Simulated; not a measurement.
# Te3Ag, r2SCAN: a self-consistent calculation at fixed positions

Program: an electronic-structure code (development build), plane waves with its own PAW datasets. The cell is a known structure type with other elements put in, then strained and with its atoms displaced. It was generated, and needn't be a real material.

## Input

Lengths are in Å, energies in eV and positions fractional. Keys for the starting density, mixing and convergence are left out.

```yaml
crystal:
  lattice:
    - [4.388412, 6.5e-05, 0.00029]
    - [6.5e-05, 4.389525, 0.000209]
    - [0.00041, 0.000296, 6.205065]
  atoms:
    - { symbol: Te, position: [0.010966, 0.923554, 0.967188] }
    - { symbol: Te, position: [0.474129, 0.567011, 0.489375] }
    - { symbol: Te, position: [0.980093, 0.068876, 0.499674] }
    - { symbol: Ag, position: [0.59405, 0.520629, 0.043054] }
kpoints:
  mp_grid: { grid: [4, 4, 3], shift: [0.0, 0.0, 0.5] }
magnetization:
  spin_polarized: false
scf:
  occupations: { method: fermi_dirac }
  lower_state_search: "off"
hamiltonian:
  pseudopotentials: { kind: paw }
  xc: r2scan
basis:
  ecutwfc: 500
```

## Result

- Free energy: -28588.1170 eV per cell, -7147.0293 eV per atom (its zero depends on the PAW datasets)
- Energy extrapolated to zero smearing: -28588.0998 eV per cell
- Valence electrons: 67
- k-points at the start of the run: 26
- Spin: not polarised

Electrons near each atom are the smooth valence density's integral over a sphere (radii in Å: Te 1.40, Ag 1.40). The spheres may overlap, only waves up to 11 Å⁻¹ are summed, and the values aren't ionic charges.

| Atom | Electrons |
|---|---|
| Te 1 | 14.06 |
| Te 2 | 14.00 |
| Te 3 | 13.95 |
| Ag 4 | 17.99 |

Long-wave Fourier components of the smooth valence density, as the integral over the cell of the density times exp(-iG·r), in electrons:

| h k l | d, Å | Re | Im |
|---|---|---|---|
| 0 0 1 | 6.205 | 2.53 | -2.68 |
| 0 1 0 | 4.389 | -4.68 | 7.52 |
| 1 0 0 | 4.388 | -0.73 | 7.35 |
| 0 1 1 | 3.584 | -4.33 | 13.1 |
| 0 1 -1 | 3.583 | -3.81 | 0.43 |
| 1 0 1 | 3.583 | 1.33 | 13.3 |
| 1 0 -1 | 3.583 | -2.96 | 1.25 |
| 1 1 0 | 3.103 | 37.0 | -10.2 |
| 1 -1 0 | 3.103 | 36.0 | -0.35 |
| 0 0 2 | 3.103 | 39.0 | -1.49 |
| 1 1 1 | 2.776 | -3.31 | -0.75 |
| 1 -1 1 | 2.776 | 2.72 | -20.8 |
| 1 -1 -1 | 2.776 | 3.01 | -17.1 |
| 1 1 -1 | 2.776 | 2.65 | 1.96 |

This state isn't known to be the ground state.
